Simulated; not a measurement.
# ReMg2Cl6, r2SCAN: a self-consistent calculation at fixed positions

Program: an electronic-structure code (development build), plane waves with its own PAW datasets. The cell is a known structure type with other elements put in, then strained and with its atoms displaced. It was generated, and needn't be a real material.

## Input

Lengths are in Å, energies in eV and positions fractional. Keys for the starting density, mixing and convergence are left out.

```yaml
crystal:
  lattice:
    - [6.554224, -0.006445, 0.012865]
    - [-3.282694, 5.726182, -0.006094]
    - [-3.268057, 1.911208, 5.552562]
  atoms:
    - { symbol: Re, position: [0.511457, 0.491202, 0.494054] }
    - { symbol: Mg, position: [0.79758, 0.227463, 0.306106] }
    - { symbol: Mg, position: [0.236101, 0.773712, 0.683403] }
    - { symbol: Cl, position: [0.38062, 0.278855, 0.252128] }
    - { symbol: Cl, position: [0.737898, 0.852994, 0.251196] }
    - { symbol: Cl, position: [0.160035, 0.65471, 0.230878] }
    - { symbol: Cl, position: [0.647989, 0.737299, 0.739584] }
    - { symbol: Cl, position: [0.274622, 0.152288, 0.747973] }
    - { symbol: Cl, position: [0.871051, 0.379009, 0.767624] }
kpoints:
  mp_grid: { grid: [4, 4, 3], shift: [0.0, 0.5, 0.5] }
magnetization:
  spin_polarized: false
scf:
  occupations: { method: fermi_dirac }
  lower_state_search: "off"
hamiltonian:
  pseudopotentials: { kind: paw }
  xc: r2scan
total_charge: 1
basis:
  ecutwfc: 500
```

## Result

- Free energy: -21250.8205 eV per cell, -2361.2023 eV per atom (its zero depends on the PAW datasets)
- Energy extrapolated to zero smearing: -21250.6765 eV per cell
- Valence electrons: 76
- k-points at the start of the run: 24
- Spin: not polarised

Electrons near each atom are the smooth valence density's integral over a sphere (radii in Å: Re 1.40, Mg 1.40, Cl 1.28). The spheres may overlap, only waves up to 11 Å⁻¹ are summed, and the values aren't ionic charges.

| Atom | Electrons |
|---|---|
| Re 1 | 13.65 |
| Mg 2 | 8.51 |
| Mg 3 | 8.51 |
| Cl 4 | 6.30 |
| Cl 5 | 6.27 |
| Cl 6 | 6.19 |
| Cl 7 | 6.22 |
| Cl 8 | 6.24 |
| Cl 9 | 6.24 |

Long-wave Fourier components of the smooth valence density, as its integral over the cell times exp(-iG·r), in electrons:

| h k l | d, Å | Re | Im |
|---|---|---|---|
| 0 0 1 | 5.559 | -17.9 | -0.65 |
| 0 1 0 | 5.413 | -11.7 | 0.13 |
| 1 0 0 | 5.385 | -10.7 | 0.59 |
| 1 -1 -1 | 5.382 | -14.7 | 1.63 |
| 0 1 1 | 4.719 | 0.91 | 0.01 |
| 1 -1 0 | 4.709 | 2.04 | -0.47 |
| 1 0 -1 | 4.688 | 2.19 | -0.44 |
| 0 1 -1 | 3.370 | 16.5 | -0.03 |
| 1 0 1 | 3.367 | 17.9 | -0.58 |
| 1 -1 -2 | 3.358 | 17.0 | -3.29 |
| 1 -2 -1 | 3.300 | 12.0 | -4.34 |
| 1 1 0 | 3.295 | 12.8 | -0.89 |
| 2 -1 -1 | 3.277 | 12.7 | -4.82 |
| 1 -1 1 | 2.882 | 1.30 | 0.02 |

This state isn't known to be the ground state.
